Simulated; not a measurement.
# Dy2Ge6Cr2, PBE +U: a self-consistent calculation at fixed positions

Program: an electronic-structure code (development build), plane waves with its own PAW datasets. The cell is a known structure type with other elements put in, at an estimated volume. It was generated, and needn't be a real material.

## Input

Lengths are in Å, energies in eV and positions fractional. Keys for the starting density, mixing and convergence are left out.

```yaml
crystal:
  lattice:
    - [6.08264289, 0.0, 0.0]
    - [-3.04132144, 5.26772463, 0.0]
    - [0.0, 0.0, 5.65074966]
  atoms:
    - { symbol: Dy, position: [0.3333, 0.6667, 0.75], spin: 5.0 }
    - { symbol: Dy, position: [0.6666, 0.3333, 0.25], spin: 5.0 }
    - { symbol: Ge, position: [0.19322, 0.3864, 0.25] }
    - { symbol: Ge, position: [0.80682, 0.19322, 0.75] }
    - { symbol: Ge, position: [0.6136, 0.80682, 0.25] }
    - { symbol: Ge, position: [0.80678, 0.6136, 0.75] }
    - { symbol: Ge, position: [0.19318, 0.80678, 0.25] }
    - { symbol: Ge, position: [0.3864, 0.19318, 0.75] }
    - { symbol: Cr, position: [0.0, 0.0, 0.0], spin: 3.0 }
    - { symbol: Cr, position: [0.0, 0.0, 0.5], spin: 3.0 }
kpoints:
  mp_grid: { grid: [4, 4, 3], shift: [0.0, 0.0, 0.0] }
magnetization:
  spin_polarized: true
scf:
  occupations: { method: fermi_dirac, width: 0.0356 }
  lower_state_search: full
hamiltonian:
  pseudopotentials: { kind: paw }
  xc: pbe
  hubbard:
    projectors: all-electron-ortho-atomic
    sites: [{ species: Cr, l: d, u: 3.93, j: 0.46 }]
basis:
  ecutwfc: 420
```

## Result

- Free energy: -53734.3079 eV per cell, -5373.4308 eV per atom (its zero depends on the PAW datasets)
- Energy extrapolated to zero smearing: -53734.2820 eV per cell
- Valence electrons: 152
- k-points at the start of the run: 26 (the crystal's symmetry wasn't imposed)
- Spin: collinear
- Total spin moment of the cell: about 8.9 μB

Electrons near each atom are the smooth valence density's integral over a sphere (radii in Å: Dy 1.40, Ge 1.40, Cr 1.40). The spheres may overlap, only waves up to 11 Å⁻¹ are summed, and the values aren't ionic charges. The spin moments are the program's own, from other spheres that don't overlap.

| Atom | Electrons | Spin moment, μB |
|---|---|---|
| Dy 1 | 17.86 | 4.52 |
| Dy 2 | 17.86 | 4.52 |
| Ge 3 | 13.19 | -0.01 |
| Ge 4 | 13.20 | -0.01 |
| Ge 5 | 13.20 | -0.01 |
| Ge 6 | 13.19 | -0.01 |
| Ge 7 | 13.20 | -0.01 |
| Ge 8 | 13.20 | -0.01 |
| Cr 9 | 13.64 | -3.02 |
| Cr 10 | 13.64 | 3.06 |

Long-wave Fourier components of the smooth valence density, as its integral over the cell times exp(-iG·r), in electrons:

| h k l | d, Å | Re | Im |
|---|---|---|---|
| 0 1 0 | 5.268 | 6.13 | 0.00 |
| 1 0 0 | 5.268 | 6.12 | -0.01 |
| 1 -1 0 | 5.268 | 6.12 | -0.01 |
| 0 1 1 | 3.853 | 1.31 | 0.00 |
| 0 1 -1 | 3.853 | -1.31 | 0.00 |
| 1 0 1 | 3.853 | -1.31 | 0.01 |
| 1 0 -1 | 3.853 | 1.31 | -0.01 |
| 1 -1 1 | 3.853 | 1.31 | -0.01 |
| 1 -1 -1 | 3.853 | -1.31 | 0.01 |
| 1 1 0 | 3.041 | 29.6 | 0.01 |
| 1 -2 0 | 3.041 | 29.6 | 0.01 |
| 2 -1 0 | 3.041 | 29.6 | 0.02 |
| 0 0 2 | 2.825 | -61.9 | 0.00 |
| 1 1 1 | 2.678 | 0.03 | 0.00 |

This state isn't known to be the ground state. An open f shell has many self-consistent states, and a run often ends in a higher one.
